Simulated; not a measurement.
# F6I2Co4, r2SCAN: a self-consistent calculation at fixed positions

Program: an electronic-structure code (development build), plane waves with its own PAW datasets. The cell is a known structure type with other elements put in, at an estimated volume. It was generated, and needn't be a real material.

## Input

Lengths are in Å, energies in eV and positions fractional. Keys for the starting density, mixing and convergence are left out.

```yaml
crystal:
  lattice:
    - [0.0, 4.00308931, 0.0]
    - [6.18276294, -2.00154516, 0.0]
    - [0.0, 0.0, -8.55384507]
  atoms:
    - { symbol: F, position: [0.2085, 0.417, 0.462] }
    - { symbol: F, position: [0.7915, 0.583, 0.962] }
    - { symbol: F, position: [0.2085, 0.417, 0.038] }
    - { symbol: F, position: [0.7915, 0.583, 0.538] }
    - { symbol: I, position: [0.0167, 0.0334, 0.75] }
    - { symbol: I, position: [0.9833, 0.9666, 0.25] }
    - { symbol: F, position: [0.2887, 0.5774, 0.75] }
    - { symbol: F, position: [0.7113, 0.4226, 0.25] }
    - { symbol: Co, position: [0.362, 0.724, 0.5641] }
    - { symbol: Co, position: [0.638, 0.276, 0.0641] }
    - { symbol: Co, position: [0.362, 0.724, 0.9359] }
    - { symbol: Co, position: [0.638, 0.276, 0.4359] }
kpoints:
  mp_grid: { grid: [5, 3, 2], shift: [0.0, 0.0, 0.0] }
magnetization:
  spin_polarized: false
scf:
  occupations: { method: cold, width: 0.0155 }
  lower_state_search: "off"
hamiltonian:
  pseudopotentials: { kind: paw }
  xc: r2scan
basis:
  ecutwfc: 500
```

## Result

- Free energy: -40430.2552 eV per cell, -3369.1879 eV per atom (its zero depends on the PAW datasets)
- Energy extrapolated to zero smearing: -40430.2550 eV per cell
- Valence electrons: 144
- k-points at the start of the run: 16
- Spin: not polarised

Electrons near each atom are the smooth valence density's integral over a sphere (radii in Å: F 0.96, I 1.40, Co 1.39). The spheres may overlap, only waves up to 11 Å⁻¹ are summed, and the values aren't ionic charges.

| Atom | Electrons |
|---|---|
| F 1 | 6.68 |
| F 2 | 6.68 |
| F 3 | 6.68 |
| F 4 | 6.68 |
| I 5 | 15.03 |
| I 6 | 15.03 |
| F 7 | 6.75 |
| F 8 | 6.75 |
| Co 9 | 16.29 |
| Co 10 | 16.29 |
| Co 11 | 16.29 |
| Co 12 | 16.29 |

Long-wave Fourier components of the smooth valence density, as its integral over the cell times exp(-iG·r), in electrons:

| h k l | d, Å | Re | Im |
|---|---|---|---|
| 0 1 0 | 6.183 | -16.1 | 0.00 |
| 0 1 1 | 5.011 | -26.3 | 0.00 |
| 0 1 -1 | 5.011 | 26.3 | 0.00 |
| 0 0 2 | 4.277 | 23.3 | 0.00 |
| 1 0 0 | 3.808 | -8.05 | 0.00 |
| 1 -1 0 | 3.808 | -8.05 | 0.00 |
| 0 1 2 | 3.517 | -36.1 | 0.00 |
| 0 1 -2 | 3.517 | -36.1 | 0.00 |
| 1 0 1 | 3.479 | 24.2 | 0.00 |
| 1 0 -1 | 3.479 | -24.2 | 0.00 |
| 1 -1 1 | 3.479 | -24.2 | 0.00 |
| 1 -1 -1 | 3.479 | 24.2 | 0.00 |
| 0 2 0 | 3.091 | -11.3 | 0.00 |
| 0 2 1 | 2.907 | 27.2 | 0.00 |

This state isn't known to be the ground state.
